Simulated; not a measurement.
# Fe3Rh3As3, PBE: a self-consistent calculation at fixed positions

Program: an electronic-structure code (development build), plane waves with its own PAW datasets. The cell is a known structure type with other elements put in, then strained and with its atoms displaced. It was generated, and needn't be a real material.

## Input

Lengths are in Å, energies in eV and positions fractional. Keys for the starting density, mixing and convergence are left out.

```yaml
crystal:
  lattice:
    - [6.350117, 0.014785, -0.165834]
    - [-3.162254, 5.579662, 0.091882]
    - [-0.091985, 0.005742, 3.649578]
  atoms:
    - { symbol: Fe, position: [0.552627, 0.963686, 0.511574] }
    - { symbol: Fe, position: [0.375897, 0.39083, 0.425912] }
    - { symbol: Fe, position: [0.997514, 0.619502, 0.478893] }
    - { symbol: Rh, position: [0.262996, 0.956291, 0.081314] }
    - { symbol: Rh, position: [0.771016, 0.752418, 0.974038] }
    - { symbol: Rh, position: [0.960678, 0.222985, 0.985451] }
    - { symbol: As, position: [0.035747, 0.036948, 0.508138] }
    - { symbol: As, position: [0.365061, 0.638323, 0.000625] }
    - { symbol: As, position: [0.655843, 0.315854, 0.996312] }
kpoints:
  mp_grid: { grid: [3, 3, 5], shift: [0.5, 0.5, 0.5] }
magnetization:
  spin_polarized: false
scf:
  occupations: { method: fermi_dirac }
  lower_state_search: "off"
hamiltonian:
  pseudopotentials: { kind: paw }
  xc: pbe
basis:
  ecutwfc: 420
```

## Result

- Free energy: -47216.6760 eV per cell, -5246.2973 eV per atom (its zero depends on the PAW datasets)
- Energy extrapolated to zero smearing: -47216.4037 eV per cell
- Valence electrons: 144
- k-points at the start of the run: 23
- Spin: not polarised

Electrons near each atom are the smooth valence density's integral over a sphere (radii in Å: Fe 1.40, Rh 1.40, As 1.40). The spheres may overlap, only waves up to 11 Å⁻¹ are summed, and the values aren't ionic charges.

| Atom | Electrons |
|---|---|
| Fe 1 | 15.67 |
| Fe 2 | 15.88 |
| Fe 3 | 15.51 |
| Rh 4 | 16.65 |
| Rh 5 | 16.56 |
| Rh 6 | 16.65 |
| As 7 | 14.83 |
| As 8 | 14.59 |
| As 9 | 14.41 |

Long-wave Fourier components of the smooth valence density, as its integral over the cell times exp(-iG·r), in electrons:

| h k l | d, Å | Re | Im |
|---|---|---|---|
| 0 1 0 | 5.587 | 8.27 | 3.16 |
| 1 0 0 | 5.528 | 2.34 | -3.54 |
| 1 -1 0 | 5.506 | 4.29 | 0.18 |
| 0 0 1 | 3.646 | 9.98 | -8.60 |
| 1 1 0 | 3.219 | 6.26 | -1.78 |
| 1 -2 0 | 3.205 | -7.46 | 2.95 |
| 2 -1 0 | 3.172 | 9.72 | -7.97 |
| 1 -1 -1 | 3.107 | 3.81 | 3.86 |
| 1 0 -1 | 3.106 | 7.19 | 6.95 |
| 0 1 1 | 3.058 | -5.67 | 1.05 |
| 0 1 -1 | 3.049 | -2.80 | -1.98 |
| 1 0 1 | 2.985 | -15.5 | 13.5 |
| 1 -1 1 | 2.977 | -9.22 | 2.01 |
| 0 2 0 | 2.793 | 2.18 | 0.19 |

This state isn't known to be the ground state.
